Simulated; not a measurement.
# Au, r2SCAN: a self-consistent calculation at fixed positions

Program: an electronic-structure code (development build), plane waves with its own PAW datasets. The system is an isolated atom, molecule or cluster in a periodic box.

## Input

Lengths are in Å, energies in eV and positions fractional. Keys for the starting density, mixing and convergence are left out.

```yaml
crystal:
  lattice:
    - [11.94246, 0.0, 0.0]
    - [0.0, 8.599949, 0.0]
    - [0.0, 0.0, 11.041265]
  atoms:
    - { symbol: Au, position: [0.006885, 0.123596, 0.100219] }
kpoints:
  mp_grid: { grid: [1, 1, 1], shift: [0.0, 0.0, 0.0] }
magnetization:
  spin_polarized: false
scf:
  occupations: { method: fermi_dirac }
  lower_state_search: "off"
hamiltonian:
  pseudopotentials: { kind: paw }
  xc: r2scan
basis:
  ecutwfc: 500
```

## Result

- Free energy: -13159.8815 eV per cell, -13159.8815 eV per atom (its zero depends on the PAW datasets)
- Energy extrapolated to zero smearing: -13159.8122 eV per cell
- Valence electrons: 19
- k-points at the start of the run: 1
- Spin: not polarised

Electrons near each atom are the smooth valence density's integral over a sphere (radii in Å: Au 1.40). The spheres may overlap, only waves up to 11 Å⁻¹ are summed, and the values aren't ionic charges.

| Atom | Electrons |
|---|---|
| Au 1 | 17.58 |

Long-wave Fourier components of the smooth valence density, as its integral over the cell times exp(-iG·r), in electrons:

| h k l | d, Å | Re | Im |
|---|---|---|---|
| 1 0 0 | 11.943 | 18.3 | -0.80 |
| 0 0 1 | 11.041 | 14.8 | -10.8 |
| 0 1 0 | 8.600 | 12.7 | -12.5 |
| 1 0 1 | 8.107 | 13.8 | -11.0 |
| 1 0 -1 | 8.107 | 14.7 | 9.78 |
| 1 1 0 | 6.979 | 11.8 | -12.6 |
| 1 -1 0 | 6.979 | 12.8 | 11.5 |
| 0 1 1 | 6.785 | 2.81 | -16.9 |
| 0 1 -1 | 6.785 | 17.0 | -2.51 |
| 2 0 0 | 5.971 | 16.6 | -1.44 |
| 1 1 1 | 5.899 | 2.01 | -16.5 |
| 1 1 -1 | 5.899 | 16.3 | -3.14 |
| 1 -1 1 | 5.899 | 16.5 | 1.72 |
| 1 -1 -1 | 5.899 | 3.43 | 16.3 |

This state isn't known to be the ground state.
